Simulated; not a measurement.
# Ba2Zn2S2O2, r2SCANh: a self-consistent calculation at fixed positions

Program: an electronic-structure code (development build), plane waves with its own PAW datasets. The cell is strained, with displaced atoms. It was generated, and needn't be a real material.

## Input

Lengths are in Å, energies in eV and positions fractional. Keys for the starting density, mixing and convergence are left out.

```yaml
crystal:
  lattice:
    - [3.894563, 0.036269, -0.047265]
    - [1.888446, -6.260531, 0.116788]
    - [0.072981, 0.133657, -6.00154]
  atoms:
    - { symbol: Ba, position: [0.407533, 0.215538, 0.762271] }
    - { symbol: Ba, position: [0.60191, 0.787532, 0.261545] }
    - { symbol: Zn, position: [0.105173, 0.813984, 0.754322] }
    - { symbol: Zn, position: [0.881781, 0.206245, 0.247214] }
    - { symbol: S, position: [0.690779, 0.603002, 0.750174] }
    - { symbol: S, position: [0.310074, 0.394697, 0.253757] }
    - { symbol: O, position: [0.003232, 0.986672, 0.006668] }
    - { symbol: O, position: [0.982273, 0.995899, 0.507301] }
kpoints:
  mp_grid: { grid: [4, 2, 2], shift: [0, 0, 0] }
magnetization:
  spin_polarized: false
scf:
  occupations: { method: fermi_dirac }
hamiltonian:
  pseudopotentials: { kind: paw }
  xc: r2scanh
basis:
  ecutwfc: 500
```

## Result

The hybrid ran on the mesh above. Its free energy and density were then corrected to a 5×3×3 mesh, by adding the change that an r2SCAN run showed between the two meshes.

- Free energy: -21538.3895 eV per cell, -2692.2987 eV per atom (its zero depends on the PAW datasets)
- Valence electrons: 68
- k-points at the start of the run: 12
- Spin: not polarised

Electrons near each atom are the smooth valence density's integral over a sphere (radii in Å: Ba 1.40, Zn 1.40, S 1.32, O 0.95). The spheres may overlap, only waves up to 11 Å⁻¹ are summed, and the values aren't ionic charges.

| Atom | Electrons |
|---|---|
| Ba 1 | 7.40 |
| Ba 2 | 7.40 |
| Zn 3 | 12.05 |
| Zn 4 | 11.70 |
| S 5 | 5.47 |
| S 6 | 5.50 |
| O 7 | 5.77 |
| O 8 | 5.72 |

Long-wave Fourier components of the smooth valence density, as the integral over the cell of the density times exp(-iG·r), in electrons:

| h k l | d, Å | Re | Im |
|---|---|---|---|
| 0 1 0 | 6.273 | 13.9 | 0.12 |
| 0 0 1 | 5.996 | 0.39 | 0.04 |
| 0 1 -1 | 4.434 | 12.8 | -1.42 |
| 0 1 1 | 4.242 | -12.4 | 0.67 |
| 1 0 0 | 3.737 | 13.9 | 1.30 |
| 1 1 0 | 3.700 | 17.1 | 0.93 |
| 1 0 1 | 3.224 | 10.3 | -0.57 |
| 1 1 1 | 3.162 | -7.70 | 0.44 |
| 0 2 0 | 3.137 | -9.17 | 2.88 |
| 1 1 -1 | 3.135 | 8.44 | -0.44 |
| 1 0 -1 | 3.122 | -9.57 | -1.29 |
| 0 0 2 | 2.998 | -19.7 | 0.48 |
| 1 -1 0 | 2.875 | 9.76 | -0.79 |
| 0 2 -1 | 2.831 | 2.32 | -1.03 |

This state isn't known to be the ground state.
